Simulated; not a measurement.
# Te, r2SCAN: a self-consistent calculation at fixed positions

Program: an electronic-structure code (development build), plane waves with its own PAW datasets. The system is an isolated atom, molecule or cluster in a periodic box.

## Input

Lengths are in Å, energies in eV and positions fractional. Keys for the starting density, mixing and convergence are left out.

```yaml
crystal:
  lattice:
    - [10.645393, 0.0, 0.0]
    - [0.0, 8.958043, 0.0]
    - [0.0, 0.0, 11.714605]
  atoms:
    - { symbol: Te, position: [0.622308, 0.960517, 0.533145] }
kpoints:
  mp_grid: { grid: [1, 1, 1], shift: [0.0, 0.0, 0.0] }
magnetization:
  spin_polarized: false
scf:
  occupations: { method: fermi_dirac, width: 0.0217 }
  lower_state_search: "off"
hamiltonian:
  pseudopotentials: { kind: paw }
  xc: r2scan
basis:
  ecutwfc: 500
```

## Result

- Free energy: -6991.4661 eV per cell, -6991.4661 eV per atom (its zero depends on the PAW datasets)
- Energy extrapolated to zero smearing: -6991.4246 eV per cell
- Valence electrons: 16
- k-points at the start of the run: 1
- Spin: not polarised

Electrons near each atom are the smooth valence density's integral over a sphere (radii in Å: Te 1.40). The spheres may overlap, only waves up to 11 Å⁻¹ are summed, and the values aren't ionic charges.

| Atom | Electrons |
|---|---|
| Te 1 | 13.81 |

Long-wave Fourier components of the smooth valence density, as its integral over the cell times exp(-iG·r), in electrons:

| h k l | d, Å | Re | Im |
|---|---|---|---|
| 0 0 1 | 11.715 | -15.0 | 3.16 |
| 1 0 0 | 10.645 | -10.9 | 10.5 |
| 0 1 0 | 8.958 | 14.4 | 3.65 |
| 1 0 1 | 7.878 | 8.14 | -12.0 |
| 1 0 -1 | 7.878 | 12.3 | -7.72 |
| 0 1 1 | 7.116 | -14.2 | -0.57 |
| 0 1 -1 | 7.116 | -12.8 | -6.28 |
| 1 1 0 | 6.854 | -12.3 | 7.02 |
| 1 -1 0 | 6.854 | -7.43 | 12.0 |
| 1 1 1 | 5.916 | 10.1 | -9.03 |
| 1 1 -1 | 5.916 | 12.9 | -4.17 |
| 1 -1 1 | 5.916 | 4.60 | -12.8 |
| 1 -1 -1 | 5.916 | 9.37 | -9.81 |
| 0 0 2 | 5.857 | 12.4 | -5.47 |

This state isn't known to be the ground state.
